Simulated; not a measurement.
# S4Pr2, r2SCAN: a self-consistent calculation at fixed positions

Program: an electronic-structure code (development build), plane waves with its own PAW datasets. The cell is a known structure type with other elements put in, then strained and with its atoms displaced. It was generated, and needn't be a real material.

## Input

Lengths are in Å, energies in eV and positions fractional. Keys for the starting density, mixing and convergence are left out.

```yaml
crystal:
  lattice:
    - [4.123224, -0.045579, 0.003981]
    - [-0.045579, 4.079528, 0.015425]
    - [0.006958, 0.026965, 7.286772]
  atoms:
    - { symbol: S, position: [0.73389, 0.218307, 0.989121] }
    - { symbol: S, position: [0.244088, 0.722676, 0.027351] }
    - { symbol: S, position: [0.28141, 0.213662, 0.646521] }
    - { symbol: S, position: [0.762386, 0.742313, 0.354938] }
    - { symbol: Pr, position: [0.275256, 0.243635, 0.208294] }
    - { symbol: Pr, position: [0.770319, 0.730427, 0.774826] }
kpoints:
  mp_grid: { grid: [5, 5, 3], shift: [0.5, 0.0, 0.0] }
magnetization:
  spin_polarized: false
scf:
  occupations: { method: fermi_dirac }
  lower_state_search: standard
hamiltonian:
  pseudopotentials: { kind: paw }
  xc: r2scan
basis:
  ecutwfc: 500
```

## Result

- Free energy: -17527.9366 eV per cell, -2921.3228 eV per atom (its zero depends on the PAW datasets)
- Energy extrapolated to zero smearing: -17527.7067 eV per cell
- Valence electrons: 50
- k-points at the start of the run: 38
- Spin: not polarised

Electrons near each atom are the smooth valence density's integral over a sphere (radii in Å: S 1.32, Pr 1.40). The spheres may overlap, only waves up to 11 Å⁻¹ are summed, and the values aren't ionic charges.

| Atom | Electrons |
|---|---|
| S 1 | 5.68 |
| S 2 | 5.72 |
| S 3 | 5.26 |
| S 4 | 5.24 |
| Pr 5 | 10.67 |
| Pr 6 | 10.46 |

Long-wave Fourier components of the smooth valence density, as its integral over the cell times exp(-iG·r), in electrons:

| h k l | d, Å | Re | Im |
|---|---|---|---|
| 0 0 1 | 7.287 | 8.48 | -0.29 |
| 1 0 0 | 4.122 | -0.98 | 0.06 |
| 0 1 0 | 4.079 | 0.15 | 0.03 |
| 0 0 2 | 3.643 | -7.80 | -2.07 |
| 1 0 1 | 3.591 | -8.93 | 0.40 |
| 1 0 -1 | 3.585 | 8.66 | -1.89 |
| 0 1 1 | 3.571 | -7.56 | -1.03 |
| 0 1 -1 | 3.548 | 6.81 | -0.66 |
| 1 -1 0 | 2.932 | 10.2 | -3.16 |
| 1 1 0 | 2.868 | -10.4 | 1.91 |
| 1 0 2 | 2.733 | -9.26 | 0.84 |
| 0 1 2 | 2.727 | -6.74 | -1.12 |
| 1 0 -2 | 2.727 | 9.24 | -1.43 |
| 1 -1 -1 | 2.724 | -5.76 | 0.62 |

This state isn't known to be the ground state.
